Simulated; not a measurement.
# ZrLi5Sn4, r2SCAN: a self-consistent calculation at fixed positions

Program: an electronic-structure code (development build), plane waves with its own PAW datasets. The cell is a known structure type with other elements put in, at an estimated volume. It was generated, and needn't be a real material.

## Input

Lengths are in Å, energies in eV and positions fractional. Keys for the starting density, mixing and convergence are left out.

```yaml
crystal:
  lattice:
    - [4.698965, 0.0, 0.0]
    - [-2.349483, 4.069424, 0.0]
    - [-2.349483, 1.356475, 10.548559]
  atoms:
    - { symbol: Zr, position: [0.499, 0.501, 0.497] }
    - { symbol: Li, position: [0.591, 0.409, 0.773] }
    - { symbol: Li, position: [0.939, 0.061, 0.817] }
    - { symbol: Sn, position: [0.7673, 0.2327, 0.3019] }
    - { symbol: Sn, position: [0.6785, 0.3215, 0.0355] }
    - { symbol: Li, position: [0.855, 0.145, 0.565] }
    - { symbol: Sn, position: [0.2213, 0.7787, 0.6639] }
    - { symbol: Li, position: [0.06, 0.94, 0.18] }
    - { symbol: Sn, position: [0.3137, 0.6863, 0.9411] }
    - { symbol: Li, position: [0.138, 0.862, 0.414] }
kpoints:
  mp_grid: { grid: [5, 5, 2], shift: [0.0, 0.0, 0.5] }
magnetization:
  spin_polarized: false
scf:
  occupations: { method: fermi_dirac }
  lower_state_search: "off"
hamiltonian:
  pseudopotentials: { kind: paw }
  xc: r2scan
basis:
  ecutwfc: 500
```

## Result

- Free energy: -29376.6507 eV per cell, -2937.6651 eV per atom (its zero depends on the PAW datasets)
- Energy extrapolated to zero smearing: -29376.5896 eV per cell
- Valence electrons: 83
- k-points at the start of the run: 15
- Spin: not polarised

Electrons near each atom are the smooth valence density's integral over a sphere (radii in Å: Zr 1.40, Li 1.40, Sn 1.40). The spheres may overlap, only waves up to 11 Å⁻¹ are summed, and the values aren't ionic charges.

| Atom | Electrons |
|---|---|
| Zr 1 | 9.89 |
| Li 2 | 2.78 |
| Li 3 | 2.57 |
| Sn 4 | 12.27 |
| Sn 5 | 12.35 |
| Li 6 | 2.96 |
| Sn 7 | 12.35 |
| Li 8 | 2.52 |
| Sn 9 | 12.33 |
| Li 10 | 2.98 |

Long-wave Fourier components of the smooth valence density, as its integral over the cell times exp(-iG·r), in electrons:

| h k l | d, Å | Re | Im |
|---|---|---|---|
| 0 0 1 | 10.549 | 0.69 | 2.91 |
| 0 0 2 | 5.274 | 10.8 | 0.96 |
| 0 1 0 | 4.036 | -8.37 | -1.06 |
| 1 0 0 | 4.036 | -8.37 | 1.06 |
| 1 -1 -1 | 4.036 | -8.38 | -1.06 |
| 1 0 -1 | 3.941 | -21.6 | 3.88 |
| 1 -1 0 | 3.941 | -21.6 | -3.89 |
| 0 1 1 | 3.941 | -21.6 | -3.88 |
| 0 1 -1 | 3.619 | 15.4 | -0.32 |
| 1 0 1 | 3.619 | 15.4 | 0.32 |
| 1 -1 -2 | 3.619 | 15.4 | -0.32 |
| 0 0 3 | 3.516 | 16.4 | 5.91 |
| 0 1 2 | 3.423 | -10.6 | 0.49 |
| 1 0 -2 | 3.423 | -10.6 | -0.49 |

This state isn't known to be the ground state.
